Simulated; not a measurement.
# Ca2Ni2Ga4, PBE: a self-consistent calculation at fixed positions

Program: an electronic-structure code (development build), plane waves with its own PAW datasets. The cell matches entry 8103269 of the Crystallography Open Database, at 0.981 times its volume per atom.

## Input

Lengths are in Å, energies in eV and positions fractional. Keys for the starting density, mixing and convergence are left out.

```yaml
crystal:
  lattice:
    - [4.032378, 0.0, 0.0]
    - [2.016189, -5.149485, 0.0]
    - [0.0, 0.0, -6.915601]
  atoms:
    - { symbol: Ca, position: [0.4421, 0.1158, 0.25] }
    - { symbol: Ca, position: [0.5579, 0.8842, 0.75] }
    - { symbol: Ni, position: [0.2814, 0.4372, 0.75] }
    - { symbol: Ni, position: [0.7186, 0.5628, 0.25] }
    - { symbol: Ga, position: [0.1608, 0.6784, 0.4432] }
    - { symbol: Ga, position: [0.8392, 0.3216, 0.9432] }
    - { symbol: Ga, position: [0.8392, 0.3216, 0.5568] }
    - { symbol: Ga, position: [0.1608, 0.6784, 0.0568] }
kpoints:
  mp_grid: { grid: [5, 4, 3], shift: [0.0, 0.5, 0.0] }
magnetization:
  spin_polarized: false
scf:
  occupations: { method: fermi_dirac }
  lower_state_search: "off"
hamiltonian:
  pseudopotentials: { kind: paw }
  xc: pbe
basis:
  ecutwfc: 420
```

## Result

- Free energy: -30449.3365 eV per cell, -3806.1671 eV per atom (its zero depends on the PAW datasets)
- Energy extrapolated to zero smearing: -30449.2824 eV per cell
- Valence electrons: 108
- k-points at the start of the run: 20
- Spin: not polarised

Electrons near each atom are the smooth valence density's integral over a sphere (radii in Å: Ca 1.40, Ni 1.38, Ga 1.40). The spheres may overlap, only waves up to 11 Å⁻¹ are summed, and the values aren't ionic charges.

| Atom | Electrons |
|---|---|
| Ca 1 | 8.52 |
| Ca 2 | 8.52 |
| Ni 3 | 17.85 |
| Ni 4 | 17.85 |
| Ga 5 | 12.17 |
| Ga 6 | 12.17 |
| Ga 7 | 12.17 |
| Ga 8 | 12.17 |

Long-wave Fourier components of the smooth valence density, as its integral over the cell times exp(-iG·r), in electrons:

| h k l | d, Å | Re | Im |
|---|---|---|---|
| 0 1 0 | 5.149 | -37.9 | 0.00 |
| 0 1 1 | 4.130 | 15.7 | 0.00 |
| 0 1 -1 | 4.130 | -15.7 | 0.00 |
| 1 0 0 | 3.755 | 3.34 | 0.00 |
| 1 1 0 | 3.755 | 3.34 | 0.00 |
| 0 0 2 | 3.458 | -12.1 | 0.00 |
| 1 0 1 | 3.300 | 12.4 | 0.00 |
| 1 0 -1 | 3.300 | -12.4 | 0.00 |
| 1 1 1 | 3.300 | -12.4 | 0.00 |
| 1 1 -1 | 3.300 | 12.4 | 0.00 |
| 0 1 2 | 2.871 | 4.93 | 0.00 |
| 0 1 -2 | 2.871 | 4.93 | 0.00 |
| 1 2 0 | 2.614 | -23.7 | 0.00 |
| 1 -1 0 | 2.614 | -23.7 | 0.00 |

This state isn't known to be the ground state.
